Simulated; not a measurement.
# O8Nb2Os2, r2SCAN: a self-consistent calculation at fixed positions

Program: an electronic-structure code (development build), plane waves with its own PAW datasets. The cell is a known structure type with other elements put in, at an estimated volume. It was generated, and needn't be a real material.

## Input

Lengths are in Å, energies in eV and positions fractional. Keys for the starting density, mixing and convergence are left out.

```yaml
crystal:
  lattice:
    - [0.0, 3.697207, 0.0]
    - [6.171599, -1.848604, 0.0]
    - [1.982195, 0.0, -6.136997]
  atoms:
    - { symbol: O, position: [0.11344, 0.27468, 0.4853] }
    - { symbol: O, position: [0.83876, 0.72532, 0.5147] }
    - { symbol: O, position: [0.25313, 0.51886, 0.8539] }
    - { symbol: O, position: [0.73427, 0.48114, 0.1461] }
    - { symbol: Nb, position: [0.10317, 0.20634, 0.76946] }
    - { symbol: Nb, position: [0.89683, 0.79366, 0.23054] }
    - { symbol: O, position: [0.37116, 0.72492, 0.201] }
    - { symbol: O, position: [0.64624, 0.27508, 0.799] }
    - { symbol: O, position: [0.08013, 0.10966, 0.1391] }
    - { symbol: O, position: [0.97047, 0.89034, 0.8609] }
    - { symbol: Os, position: [0.20479, 0.39422, 0.18645] }
    - { symbol: Os, position: [0.81057, 0.60578, 0.81355] }
kpoints:
  mp_grid: { grid: [5, 3, 3], shift: [0.0, 0.0, 0.0] }
magnetization:
  spin_polarized: false
scf:
  occupations: { method: fermi_dirac, width: 0.0212 }
  lower_state_search: "off"
hamiltonian:
  pseudopotentials: { kind: paw }
  xc: r2scan
basis:
  ecutwfc: 500
```

## Result

- Free energy: -36469.7694 eV per cell, -3039.1474 eV per atom (its zero depends on the PAW datasets)
- Energy extrapolated to zero smearing: -36469.7630 eV per cell
- Valence electrons: 106
- k-points at the start of the run: 23
- Spin: not polarised

Electrons near each atom are the smooth valence density's integral over a sphere (radii in Å: O 0.95, Nb 1.40, Os 1.40). The spheres may overlap, only waves up to 11 Å⁻¹ are summed, and the values aren't ionic charges.

| Atom | Electrons |
|---|---|
| O 1 | 5.95 |
| O 2 | 5.95 |
| O 3 | 5.99 |
| O 4 | 5.99 |
| Nb 5 | 12.67 |
| Nb 6 | 12.67 |
| O 7 | 5.94 |
| O 8 | 5.94 |
| O 9 | 5.93 |
| O 10 | 5.93 |
| Os 11 | 16.06 |
| Os 12 | 16.06 |

Long-wave Fourier components of the smooth valence density, as its integral over the cell times exp(-iG·r), in electrons:

| h k l | d, Å | Re | Im |
|---|---|---|---|
| 0 0 1 | 6.137 | 19.4 | 0.00 |
| 0 1 0 | 5.873 | -21.4 | 0.00 |
| 0 1 1 | 5.097 | 0.15 | 0.00 |
| 0 1 -1 | 3.711 | -11.9 | 0.00 |
| 1 0 0 | 3.527 | 27.6 | -0.52 |
| 1 -1 0 | 3.527 | 27.6 | -0.52 |
| 1 0 1 | 3.187 | -9.40 | -0.04 |
| 1 -1 -1 | 3.187 | -9.40 | -0.04 |
| 0 1 2 | 3.145 | 2.58 | 0.00 |
| 0 0 2 | 3.068 | -28.5 | 0.00 |
| 0 2 1 | 3.037 | 28.4 | 0.00 |
| 1 0 -1 | 2.943 | 11.0 | -3.40 |
| 1 -1 1 | 2.943 | 11.0 | -3.40 |
| 0 2 0 | 2.936 | -13.6 | 0.00 |

This state isn't known to be the ground state.
